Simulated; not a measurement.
# Se4In2Zn, r2SCAN: a self-consistent calculation at fixed positions

Program: an electronic-structure code (development build), plane waves with its own PAW datasets. The cell matches entry 1537376 of the Crystallography Open Database, at 1.016 times its volume per atom.

## Input

Lengths are in Å, energies in eV and positions fractional. Keys for the starting density, mixing and convergence are left out.

```yaml
crystal:
  lattice:
    - [-2.87050977, 2.87050977, 5.74001428]
    - [2.87050977, -2.87050977, 5.74001428]
    - [2.87050977, 2.87050977, -5.74001428]
  atoms:
    - { symbol: Se, position: [0.35, 0.39, 0.48] }
    - { symbol: Se, position: [0.61, 0.09, 0.96] }
    - { symbol: Se, position: [0.91, 0.87, 0.52] }
    - { symbol: Se, position: [0.13, 0.65, 0.04] }
    - { symbol: In, position: [0.75, 0.25, 0.5] }
    - { symbol: Zn, position: [0.0, 0.0, 0.0] }
    - { symbol: In, position: [0.5, 0.5, 0.0] }
kpoints:
  mp_grid: { grid: [4, 4, 5], shift: [0.5, 0.5, 0.0] }
magnetization:
  spin_polarized: false
scf:
  occupations: { method: fermi_dirac }
  lower_state_search: "off"
hamiltonian:
  pseudopotentials: { kind: paw }
  xc: r2scan
basis:
  ecutwfc: 500
```

## Result

- Free energy: -36467.1039 eV per cell, -5209.5863 eV per atom (its zero depends on the PAW datasets)
- Energy extrapolated to zero smearing: -36467.1039 eV per cell
- Valence electrons: 102
- k-points at the start of the run: 40
- Spin: not polarised

Electrons near each atom are the smooth valence density's integral over a sphere (radii in Å: Se 1.40, In 1.40, Zn 1.40). The spheres may overlap, only waves up to 11 Å⁻¹ are summed, and the values aren't ionic charges.

| Atom | Electrons |
|---|---|
| Se 1 | 15.08 |
| Se 2 | 15.08 |
| Se 3 | 15.08 |
| Se 4 | 15.08 |
| In 5 | 11.48 |
| Zn 6 | 11.29 |
| In 7 | 11.48 |

Long-wave Fourier components of the smooth valence density, as its integral over the cell times exp(-iG·r), in electrons:

| h k l | d, Å | Re | Im |
|---|---|---|---|
| 1 1 -1 | 5.740 | 7.03 | 0.00 |
| 0 1 0 | 5.135 | 2.35 | -5.26 |
| 0 1 -1 | 5.135 | 2.35 | 5.26 |
| 1 0 0 | 5.135 | 2.35 | 5.26 |
| 1 0 -1 | 5.135 | 2.35 | -5.26 |
| 0 0 1 | 4.059 | 8.90 | 0.00 |
| 1 -1 0 | 4.059 | 8.90 | 0.00 |
| 2 0 -1 | 3.314 | 25.2 | -45.5 |
| 0 2 -1 | 3.314 | 25.2 | -45.5 |
| 1 1 0 | 3.314 | 25.2 | 45.5 |
| 1 1 -2 | 3.314 | 25.2 | 45.5 |
| 1 2 -2 | 3.184 | -1.36 | -11.4 |
| 1 2 -1 | 3.184 | -1.36 | 11.4 |
| 2 1 -2 | 3.184 | -1.36 | 11.4 |

This state isn't known to be the ground state.
